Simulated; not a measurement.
# Ge4Cu2Fe4, PBE0: a self-consistent calculation at fixed positions

Program: an electronic-structure code (development build), plane waves with its own PAW datasets. The cell matches entry 1540756 of the Crystallography Open Database, at 1.038 times its volume per atom.

## Input

Lengths are in Å, energies in eV and positions fractional. Keys for the starting density, mixing and convergence are left out.

```yaml
crystal:
  lattice:
    - [5.039995, 0.0, 0.0]
    - [0.0, 4.019442, 0.0]
    - [0.0, 0.0, 6.8614]
  atoms:
    - { symbol: Ge, position: [0.25, 0.5, 0.803] }
    - { symbol: Ge, position: [0.75, 0.5, 0.197] }
    - { symbol: Cu, position: [0.0, 0.0, 0.0] }
    - { symbol: Cu, position: [0.5, 0.0, 0.0] }
    - { symbol: Fe, position: [0.25, 0.5, 0.154] }
    - { symbol: Fe, position: [0.75, 0.5, 0.846] }
    - { symbol: Fe, position: [0.0, 0.5, 0.5] }
    - { symbol: Fe, position: [0.5, 0.5, 0.5] }
    - { symbol: Ge, position: [0.25, 0.0, 0.374] }
    - { symbol: Ge, position: [0.75, 0.0, 0.626] }
kpoints:
  mp_grid: { grid: [2, 3, 2], shift: [0, 0, 0] }
magnetization:
  spin_polarized: false
scf:
  occupations: { method: methfessel_paxton, width: 0.0233 }
hamiltonian:
  pseudopotentials: { kind: paw }
  xc: pbe0
basis:
  ecutwfc: 420
```

## Result

The hybrid ran on the mesh above. Its free energy and density were then corrected to a 4×5×3 mesh, by adding the change that a PBE run showed between the two meshes.

- Free energy: -48343.1608 eV per cell, -4834.3161 eV per atom (its zero depends on the PAW datasets)
- Valence electrons: 158
- k-points at the start of the run: 8
- Spin: not polarised

Electrons near each atom are the smooth valence density's integral over a sphere (radii in Å: Ge 1.40, Cu 1.40, Fe 1.40). The spheres may overlap, only waves up to 11 Å⁻¹ are summed, and the values aren't ionic charges.

| Atom | Electrons |
|---|---|
| Ge 1 | 13.09 |
| Ge 2 | 13.09 |
| Cu 3 | 18.71 |
| Cu 4 | 18.71 |
| Fe 5 | 16.03 |
| Fe 6 | 16.03 |
| Fe 7 | 16.11 |
| Fe 8 | 16.11 |
| Ge 9 | 13.03 |
| Ge 10 | 13.03 |

Long-wave Fourier components of the smooth valence density, as its integral over the cell times exp(-iG·r), in electrons:

| h k l | d, Å | Re | Im |
|---|---|---|---|
| 0 0 1 | 6.861 | 13.3 | 0.00 |
| 1 0 1 | 4.062 | -16.7 | 0.00 |
| 1 0 -1 | 4.062 | 16.7 | 0.00 |
| 0 1 0 | 4.019 | -20.3 | 0.00 |
| 0 1 1 | 3.468 | 20.3 | 0.00 |
| 0 1 -1 | 3.468 | 20.3 | 0.00 |
| 0 0 2 | 3.431 | 30.3 | 0.00 |
| 1 1 1 | 2.857 | -12.7 | 0.00 |
| 1 1 -1 | 2.857 | 12.7 | 0.00 |
| 1 -1 1 | 2.857 | -12.7 | 0.00 |
| 1 -1 -1 | 2.857 | 12.7 | 0.00 |
| 1 0 2 | 2.836 | 9.22 | 0.00 |
| 1 0 -2 | 2.836 | -9.22 | 0.00 |
| 0 1 2 | 2.609 | 27.5 | 0.00 |

This state isn't known to be the ground state.
